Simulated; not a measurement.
# Pd3Tl3Nd3, PBE: a self-consistent calculation at fixed positions

Program: an electronic-structure code (development build), plane waves with its own PAW datasets. The cell is strained, with displaced atoms. It was generated, and needn't be a real material.

## Input

Lengths are in Å, energies in eV and positions fractional. Keys for the starting density, mixing and convergence are left out.

```yaml
crystal:
  lattice:
    - [3.975782, 6.791922, -0.033413]
    - [-3.992519, 6.801585, -0.005669]
    - [-0.013861, -0.011273, 4.042075]
  atoms:
    - { symbol: Pd, position: [0.003474, 0.993996, 0.494213] }
    - { symbol: Tl, position: [0.246069, 0.737913, 0.984275] }
    - { symbol: Tl, position: [0.768511, 0.979157, 0.988647] }
    - { symbol: Tl, position: [0.994856, 0.27027, 0.948306] }
    - { symbol: Nd, position: [0.596598, 0.403013, 0.506847] }
    - { symbol: Nd, position: [0.418748, 0.012426, 0.472236] }
    - { symbol: Nd, position: [0.005619, 0.572472, 0.530455] }
    - { symbol: Pd, position: [0.347074, 0.320107, 0.977883] }
    - { symbol: Pd, position: [0.660954, 0.664811, 0.98526] }
kpoints:
  mp_grid: { grid: [3, 3, 5], shift: [0.5, 0.5, 0.0] }
magnetization:
  spin_polarized: false
scf:
  occupations: { method: fermi_dirac }
  lower_state_search: "off"
hamiltonian:
  pseudopotentials: { kind: paw }
  xc: pbe
basis:
  ecutwfc: 420
```

## Result

- Free energy: -77244.3572 eV per cell, -8582.7064 eV per atom (its zero depends on the PAW datasets)
- Energy extrapolated to zero smearing: -77243.4009 eV per cell
- Valence electrons: 135
- k-points at the start of the run: 23
- Spin: not polarised

Electrons near each atom are the smooth valence density's integral over a sphere (radii in Å: Pd 1.40, Tl 1.40, Nd 1.40). The spheres may overlap, only waves up to 11 Å⁻¹ are summed, and the values aren't ionic charges.

| Atom | Electrons |
|---|---|
| Pd 1 | 17.29 |
| Tl 2 | 11.38 |
| Tl 3 | 11.40 |
| Tl 4 | 11.42 |
| Nd 5 | 11.49 |
| Nd 6 | 11.49 |
| Nd 7 | 11.53 |
| Pd 8 | 17.29 |
| Pd 9 | 17.24 |

Long-wave Fourier components of the smooth valence density, as its integral over the cell times exp(-iG·r), in electrons:

| h k l | d, Å | Re | Im |
|---|---|---|---|
| 0 1 0 | 6.882 | 1.48 | -1.05 |
| 1 0 0 | 6.867 | 3.05 | 0.95 |
| 1 1 0 | 6.797 | 1.47 | 1.74 |
| 0 0 1 | 4.042 | 14.0 | 7.70 |
| 1 -1 0 | 3.984 | 21.3 | -1.59 |
| 1 2 0 | 3.943 | 20.0 | 7.09 |
| 2 1 0 | 3.935 | 23.8 | -0.58 |
| 1 0 -1 | 3.497 | -13.0 | -2.39 |
| 0 1 1 | 3.490 | -11.4 | -2.49 |
| 1 1 -1 | 3.483 | -12.5 | 1.43 |
| 0 1 -1 | 3.481 | -14.9 | 6.78 |
| 1 0 1 | 3.470 | -13.3 | 3.36 |
| 1 1 1 | 3.465 | -12.2 | -0.87 |
| 0 2 0 | 3.441 | 5.46 | 2.40 |

This state isn't known to be the ground state.
